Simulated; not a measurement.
# InSiTe3, r2SCAN: a self-consistent calculation at fixed positions

Program: an electronic-structure code (development build), plane waves with its own PAW datasets. The cell is strained, with displaced atoms. It was generated, and needn't be a real material.

## Input

Lengths are in Å, energies in eV and positions fractional. Keys for the starting density, mixing and convergence are left out.

```yaml
crystal:
  lattice:
    - [3.541108, 6.131932, 0.001989]
    - [-3.479786, 6.096527, 0.025674]
    - [-0.023883, 0.016105, 7.127157]
  atoms:
    - { symbol: In, position: [0.292711, 0.342682, 0.536046] }
    - { symbol: Si, position: [0.979082, 0.994856, 0.358449] }
    - { symbol: Te, position: [0.018048, 0.636421, 0.229504] }
    - { symbol: Te, position: [0.381746, 0.941518, 0.235502] }
    - { symbol: Te, position: [0.647376, 0.355803, 0.212259] }
kpoints:
  mp_grid: { grid: [3, 3, 3], shift: [0.5, 0.5, 0.5] }
magnetization:
  spin_polarized: false
scf:
  occupations: { method: fermi_dirac, width: 0.0197 }
  lower_state_search: "off"
hamiltonian:
  pseudopotentials: { kind: paw }
  xc: r2scan
basis:
  ecutwfc: 500
```

## Result

- Free energy: -27232.8841 eV per cell, -5446.5768 eV per atom (its zero depends on the PAW datasets)
- Energy extrapolated to zero smearing: -27232.8794 eV per cell
- Valence electrons: 65
- k-points at the start of the run: 14
- Spin: not polarised

Electrons near each atom are the smooth valence density's integral over a sphere (radii in Å: In 1.40, Si 1.40, Te 1.40). The spheres may overlap, only waves up to 11 Å⁻¹ are summed, and the values aren't ionic charges.

| Atom | Electrons |
|---|---|
| In 1 | 11.26 |
| Si 2 | 2.92 |
| Te 3 | 14.03 |
| Te 4 | 13.91 |
| Te 5 | 13.95 |

Long-wave Fourier components of the smooth valence density, as the integral over the cell of the density times exp(-iG·r), in electrons:

| h k l | d, Å | Re | Im |
|---|---|---|---|
| 0 0 1 | 7.127 | -6.60 | -42.2 |
| 1 0 0 | 6.115 | -4.93 | -10.1 |
| 1 1 0 | 6.114 | -4.63 | 7.48 |
| 0 1 0 | 6.062 | -7.86 | -4.60 |
| 1 1 1 | 4.651 | 4.06 | -10.1 |
| 1 0 -1 | 4.649 | -1.99 | 8.77 |
| 0 1 1 | 4.636 | 8.43 | 8.35 |
| 1 0 1 | 4.633 | 2.58 | 12.3 |
| 1 1 -1 | 4.630 | 9.14 | -4.42 |
| 0 1 -1 | 4.599 | -3.97 | 6.26 |
| 0 0 2 | 3.563 | -22.9 | -11.7 |
| 2 1 0 | 3.541 | -5.02 | 32.5 |
| 1 -1 0 | 3.510 | -10.9 | -18.6 |
| 1 2 0 | 3.510 | -0.49 | -27.6 |

This state isn't known to be the ground state.
